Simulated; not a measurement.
# Rb2Na2O8, a composed functional: a self-consistent calculation at fixed positions

Program: an electronic-structure code (development build), plane waves with its own PAW datasets. The cell is a known structure type with other elements put in, at an estimated volume. It was generated, and needn't be a real material.

## Input

Lengths are in Å, energies in eV and positions fractional. Keys for the starting density, mixing and convergence are left out.

```yaml
crystal:
  lattice:
    - [0.0, 5.801194, 0.0]
    - [5.801194, 0.0, 0.0]
    - [2.900597, 2.900597, -6.397137]
  atoms:
    - { symbol: Rb, position: [0.875, 0.625, 0.75] }
    - { symbol: Rb, position: [0.125, 0.375, 0.25] }
    - { symbol: Na, position: [0.375, 0.125, 0.75] }
    - { symbol: Na, position: [0.625, 0.875, 0.25] }
    - { symbol: O, position: [0.1552, 0.2747, 0.914] }
    - { symbol: O, position: [0.7747, 0.9308, 0.414] }
    - { symbol: O, position: [0.4308, 0.8113, 0.914] }
    - { symbol: O, position: [0.3113, 0.6552, 0.414] }
    - { symbol: O, position: [0.8448, 0.7253, 0.086] }
    - { symbol: O, position: [0.2253, 0.0692, 0.586] }
    - { symbol: O, position: [0.5692, 0.1887, 0.086] }
    - { symbol: O, position: [0.6887, 0.3448, 0.586] }
kpoints:
  mp_grid: { grid: [4, 4, 3], shift: [0.0, 0.0, 0.5] }
magnetization:
  spin_polarized: false
scf:
  occupations: { method: fermi_dirac }
  lower_state_search: "off"
hamiltonian:
  pseudopotentials: { kind: paw }
  xc: { exchange: { rpw86: 0.42, pbe: 0.58 }, correlation: lyp }
basis:
  ecutwfc: 420
```

## Result

- Free energy: -14080.1636 eV per cell, -1173.3470 eV per atom (its zero depends on the PAW datasets)
- Energy extrapolated to zero smearing: -14079.4958 eV per cell
- Valence electrons: 84
- k-points at the start of the run: 26
- Spin: not polarised

Electrons near each atom are the smooth valence density's integral over a sphere (radii in Å: Rb 1.40, Na 1.40, O 0.95). The spheres may overlap, only waves up to 11 Å⁻¹ are summed, and the values aren't ionic charges.

| Atom | Electrons |
|---|---|
| Rb 1 | 7.48 |
| Rb 2 | 7.48 |
| Na 3 | 9.82 |
| Na 4 | 9.82 |
| O 5 | 5.23 |
| O 6 | 5.23 |
| O 7 | 5.23 |
| O 8 | 5.23 |
| O 9 | 5.23 |
| O 10 | 5.23 |
| O 11 | 5.23 |
| O 12 | 5.23 |

Long-wave Fourier components of the smooth valence density, as its integral over the cell times exp(-iG·r), in electrons:

| h k l | d, Å | Re | Im |
|---|---|---|---|
| 0 1 0 | 5.283 | 7.87 | 0.00 |
| 0 1 1 | 5.283 | 7.87 | 0.00 |
| 1 0 0 | 5.283 | -7.87 | 0.00 |
| 1 0 1 | 5.283 | 7.87 | 0.00 |
| 1 1 0 | 3.453 | -25.3 | 0.00 |
| 1 1 2 | 3.453 | 25.3 | 0.00 |
| 1 -1 1 | 3.453 | 25.3 | 0.00 |
| 1 -1 -1 | 3.453 | -25.3 | 0.00 |
| 0 1 2 | 3.436 | -10.3 | 0.00 |
| 0 1 -1 | 3.436 | -10.3 | 0.00 |
| 1 0 2 | 3.436 | 10.3 | 0.00 |
| 1 0 -1 | 3.436 | -10.3 | 0.00 |
| 0 0 2 | 3.199 | -5.75 | 0.00 |
| 0 2 1 | 2.901 | 2.06 | 0.00 |

This state isn't known to be the ground state.
